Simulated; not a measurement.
# Cu4Mg8, LDA: a self-consistent calculation at fixed positions

Program: an electronic-structure code (development build), plane waves with its own PAW datasets. The cell is strained, with displaced atoms. It was generated, and needn't be a real material.

## Input

Lengths are in Å, energies in eV and positions fractional. Keys for the starting density, mixing and convergence are left out.

```yaml
crystal:
  lattice:
    - [-4.482145, 2.612016, 0.00178]
    - [-0.004104, 2.611118, 9.018164]
    - [4.48278, 2.613105, -0.002615]
  atoms:
    - { symbol: Cu, position: [0.850882, 0.251037, 0.854321] }
    - { symbol: Cu, position: [0.134091, 0.745456, 0.1309] }
    - { symbol: Cu, position: [0.887146, 0.247752, 0.379104] }
    - { symbol: Cu, position: [0.615236, 0.746787, 0.123684] }
    - { symbol: Mg, position: [0.60824, 0.833154, 0.573512] }
    - { symbol: Mg, position: [0.424892, 0.182495, 0.430501] }
    - { symbol: Mg, position: [0.166861, 0.671045, 0.660984] }
    - { symbol: Mg, position: [0.358237, 0.322002, 0.852788] }
    - { symbol: Mg, position: [0.86069, 0.00612, 0.16091] }
    - { symbol: Mg, position: [0.166777, 0.987762, 0.862115] }
    - { symbol: Mg, position: [0.912884, 0.501524, 0.086891] }
    - { symbol: Mg, position: [0.565724, 0.50408, 0.385091] }
kpoints:
  mp_grid: { grid: [4, 2, 4], shift: [0.0, 0.0, 0.0] }
magnetization:
  spin_polarized: false
scf:
  occupations: { method: fermi_dirac }
  lower_state_search: "off"
hamiltonian:
  pseudopotentials: { kind: paw }
  xc: lda
basis:
  ecutwfc: 420
```

## Result

- Free energy: -41436.7418 eV per cell, -3453.0618 eV per atom (its zero depends on the PAW datasets)
- Energy extrapolated to zero smearing: -41436.6862 eV per cell
- Valence electrons: 156
- k-points at the start of the run: 20
- Spin: not polarised

Electrons near each atom are the smooth valence density's integral over a sphere (radii in Å: Cu 1.40, Mg 1.40). The spheres may overlap, only waves up to 11 Å⁻¹ are summed, and the values aren't ionic charges.

| Atom | Electrons |
|---|---|
| Cu 1 | 18.66 |
| Cu 2 | 18.67 |
| Cu 3 | 18.63 |
| Cu 4 | 18.64 |
| Mg 5 | 9.01 |
| Mg 6 | 9.08 |
| Mg 7 | 9.01 |
| Mg 8 | 9.04 |
| Mg 9 | 9.03 |
| Mg 10 | 9.04 |
| Mg 11 | 8.99 |
| Mg 12 | 9.04 |

Long-wave Fourier components of the smooth valence density, as its integral over the cell times exp(-iG·r), in electrons:

| h k l | d, Å | Re | Im |
|---|---|---|---|
| 0 1 0 | 9.019 | -0.81 | 0.07 |
| 0 2 0 | 4.509 | -53.5 | -1.32 |
| 1 0 -1 | 4.482 | 1.81 | -1.01 |
| 0 0 1 | 4.380 | 17.6 | -18.9 |
| 1 1 0 | 4.379 | 23.0 | -15.4 |
| 0 1 1 | 4.379 | 19.7 | 21.0 |
| 1 0 0 | 4.379 | 15.2 | 17.6 |
| 1 1 -1 | 4.016 | 6.94 | -1.09 |
| 1 -1 -1 | 4.012 | -3.33 | -0.39 |
| 0 1 -1 | 3.612 | -16.4 | 13.2 |
| 1 2 0 | 3.610 | -9.32 | -14.9 |
| 1 -1 0 | 3.609 | -14.2 | 12.9 |
| 0 2 1 | 3.609 | -10.9 | 10.5 |
| 1 2 -1 | 3.181 | 4.76 | 1.32 |

This state isn't known to be the ground state.
